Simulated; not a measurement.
# Br6Al2H2, a composed functional: a self-consistent calculation at fixed positions

Program: an electronic-structure code (development build), plane waves with its own PAW datasets. The cell is a crystal's, with a point defect. It was generated, and needn't be a real material. It carries a charge of +1 e.

## Input

Lengths are in Å, energies in eV and positions fractional. Keys for the starting density, mixing and convergence are left out.

```yaml
crystal:
  lattice:
    - [3.17201, 5.611737, 0.141383]
    - [-3.310954, 5.691956, 0.029722]
    - [0.128651, 0.11382, 7.6151]
  atoms:
    - { symbol: Br, position: [0.685242, 0.944778, 0.996981] }
    - { symbol: Br, position: [0.052448, 0.642069, 0.494051] }
    - { symbol: Br, position: [0.392471, 0.687471, 0.997633] }
    - { symbol: Br, position: [0.321153, 0.058321, 0.496402] }
    - { symbol: Al, position: [0.941775, 0.369711, 0.997786] }
    - { symbol: Br, position: [0.642945, 0.308501, 0.492943] }
    - { symbol: Al, position: [0.666009, 0.665323, 0.087055] }
    - { symbol: Br, position: [0.329585, 0.342499, 0.582152] }
    - { symbol: H, position: [0.667322, 0.660619, 0.234515] }
    - { symbol: H, position: [0.33274, 0.328551, 0.729531] }
kpoints:
  mp_grid: { grid: [3, 3, 3], shift: [0.0, 0.5, 0.0] }
magnetization:
  spin_polarized: false
scf:
  occupations: { method: cold, width: 0.0263 }
  lower_state_search: "off"
hamiltonian:
  pseudopotentials: { kind: paw }
  xc: { exchange: { slater: 0.57, pbe: 0.43 }, correlation: pbe }
total_charge: 1
basis:
  ecutwfc: 420
```

## Result

- Free energy: -17300.5111 eV per cell, -1730.0511 eV per atom (its zero depends on the PAW datasets)
- Energy extrapolated to zero smearing: -17300.5109 eV per cell
- Valence electrons: 49
- k-points at the start of the run: 14
- Spin: not polarised

Electrons near each atom are the smooth valence density's integral over a sphere (radii in Å: Br 1.40, Al 1.40, H 0.66). The spheres may overlap, only waves up to 11 Å⁻¹ are summed, and the values aren't ionic charges.

| Atom | Electrons |
|---|---|
| Br 1 | 6.21 |
| Br 2 | 6.38 |
| Br 3 | 6.33 |
| Br 4 | 6.37 |
| Al 5 | 1.84 |
| Br 6 | 6.40 |
| Al 7 | 4.47 |
| Br 8 | 7.86 |
| H 9 | 0.87 |
| H 10 | 1.05 |

Long-wave Fourier components of the smooth valence density, as the integral over the cell of the density times exp(-iG·r), in electrons:

| h k l | d, Å | Re | Im |
|---|---|---|---|
| 0 0 1 | 7.609 | -6.94 | 1.18 |
| 0 1 0 | 5.683 | -3.08 | 0.45 |
| 1 1 0 | 5.649 | -4.49 | 5.48 |
| 1 0 0 | 5.559 | -9.70 | -2.84 |
| 1 1 1 | 4.604 | -1.70 | -8.05 |
| 1 0 1 | 4.588 | 1.30 | 8.09 |
| 0 1 -1 | 4.586 | -0.20 | 12.5 |
| 0 1 1 | 4.521 | 7.18 | 11.5 |
| 1 1 -1 | 4.470 | 5.89 | -6.42 |
| 1 0 -1 | 4.396 | -6.61 | 8.86 |
| 0 0 2 | 3.804 | 21.7 | -3.43 |
| 1 2 0 | 3.292 | -2.46 | -1.86 |
| 1 -1 0 | 3.239 | -0.87 | -0.88 |
| 2 1 0 | 3.220 | -2.99 | 3.87 |

This state isn't known to be the ground state.
